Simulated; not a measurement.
# ClSe, Hartree-Fock: a self-consistent calculation at fixed positions

Program: an electronic-structure code (development build), plane waves with its own PAW datasets. The cell is a known structure type with other elements put in, at an estimated volume. It was generated, and needn't be a real material.

## Input

Lengths are in Å, energies in eV and positions fractional. Keys for the starting density, mixing and convergence are left out.

```yaml
crystal:
  lattice:
    - [0.0, 3.017522, 3.017522]
    - [3.017522, 0.0, 3.017522]
    - [3.017522, 3.017522, 0.0]
  atoms:
    - { symbol: Cl, position: [0.0, 0.0, 0.0] }
    - { symbol: Se, position: [0.25, 0.25, 0.25] }
kpoints:
  mp_grid: { grid: [3, 3, 3], shift: [0, 0, 0] }
magnetization:
  spin_polarized: false
scf:
  occupations: { method: fermi_dirac, width: 0.1315 }
hamiltonian:
  pseudopotentials: { kind: paw }
  xc: hf
basis:
  ecutwfc: 420
```

## Result

The hybrid ran on the mesh above. Its free energy and density were then corrected to a 5×5×5 mesh, by adding the change that a PBE run showed between the two meshes.

- Free energy: -6488.2705 eV per cell, -3244.1353 eV per atom (its zero depends on the PAW datasets)
- Valence electrons: 23
- k-points at the start of the run: 4
- Spin: not polarised

Electrons near each atom are the smooth valence density's integral over a sphere (radii in Å: Cl 1.28, Se 1.40). The spheres may overlap, only waves up to 11 Å⁻¹ are summed, and the values aren't ionic charges.

| Atom | Electrons |
|---|---|
| Cl 1 | 6.11 |
| Se 2 | 14.59 |

Long-wave Fourier components of the smooth valence density, as the integral over the cell of the density times exp(-iG·r), in electrons:

| h k l | d, Å | Re | Im |
|---|---|---|---|
| 0 0 1 | 3.484 | 4.09 | -11.7 |
| 0 1 0 | 3.484 | 4.09 | -11.7 |
| 1 0 0 | 3.484 | 4.09 | -11.7 |
| 1 1 1 | 3.484 | 4.09 | 11.7 |
| 0 1 1 | 3.018 | -7.34 | 0.00 |
| 1 0 1 | 3.018 | -7.34 | 0.00 |
| 1 1 0 | 3.018 | -7.34 | 0.00 |
| 1 2 1 | 2.134 | 9.91 | 0.00 |
| 2 1 1 | 2.134 | 9.91 | 0.00 |
| 0 1 -1 | 2.134 | 9.91 | 0.00 |
| 1 0 -1 | 2.134 | 9.91 | 0.00 |
| 1 1 2 | 2.134 | 9.91 | 0.00 |
| 1 -1 0 | 2.134 | 9.91 | 0.00 |
| 0 1 2 | 1.820 | 0.90 | 7.06 |

A later search on this cell and these settings reached a state 550 meV per atom lower, so the state above isn't the ground state.
